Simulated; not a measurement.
# IKSe2, PBE: a self-consistent calculation at fixed positions

Program: an electronic-structure code (development build), plane waves with its own PAW datasets. The cell is a known structure type with other elements put in, at an estimated volume. It was generated, and needn't be a real material.

## Input

Lengths are in Å, energies in eV and positions fractional. Keys for the starting density, mixing and convergence are left out.

```yaml
crystal:
  lattice:
    - [4.414981, 0.0, 0.0]
    - [-2.207491, 3.82349, 0.0]
    - [-2.207491, 1.274493, 7.947364]
  atoms:
    - { symbol: I, position: [0.5, 0.5, 0.5] }
    - { symbol: K, position: [0.0, 0.0, 0.0] }
    - { symbol: Se, position: [0.23852, 0.76148, 0.71556] }
    - { symbol: Se, position: [0.76148, 0.23852, 0.28444] }
kpoints:
  mp_grid: { grid: [5, 5, 3], shift: [0.0, 0.0, 0.5] }
magnetization:
  spin_polarized: false
scf:
  occupations: { method: fermi_dirac }
  lower_state_search: "off"
hamiltonian:
  pseudopotentials: { kind: paw }
  xc: pbe
basis:
  ecutwfc: 420
```

## Result

- Free energy: -19988.8921 eV per cell, -4997.2230 eV per atom (its zero depends on the PAW datasets)
- Energy extrapolated to zero smearing: -19988.8133 eV per cell
- Valence electrons: 58
- k-points at the start of the run: 24
- Spin: not polarised

Electrons near each atom are the smooth valence density's integral over a sphere (radii in Å: I 1.40, K 1.40, Se 1.40). The spheres may overlap, only waves up to 11 Å⁻¹ are summed, and the values aren't ionic charges.

| Atom | Electrons |
|---|---|
| I 1 | 14.85 |
| K 2 | 7.83 |
| Se 3 | 14.79 |
| Se 4 | 14.79 |

Long-wave Fourier components of the smooth valence density, as its integral over the cell times exp(-iG·r), in electrons:

| h k l | d, Å | Re | Im |
|---|---|---|---|
| 0 0 1 | 7.947 | -14.0 | 0.00 |
| 0 0 2 | 3.974 | -4.66 | 0.00 |
| 0 1 0 | 3.775 | -4.05 | 0.00 |
| 1 0 0 | 3.775 | -4.05 | 0.00 |
| 1 -1 -1 | 3.775 | -4.05 | 0.00 |
| 0 1 1 | 3.641 | -6.61 | 0.00 |
| 1 0 -1 | 3.641 | -6.61 | 0.00 |
| 1 -1 0 | 3.641 | -6.61 | 0.00 |
| 1 0 1 | 3.218 | 37.7 | 0.00 |
| 1 -1 -2 | 3.218 | 37.7 | 0.00 |
| 0 1 -1 | 3.218 | 37.7 | 0.00 |
| 0 1 2 | 2.983 | 2.66 | 0.00 |
| 1 0 -2 | 2.983 | 2.66 | 0.00 |
| 1 -1 1 | 2.983 | 2.66 | 0.00 |

This state isn't known to be the ground state.
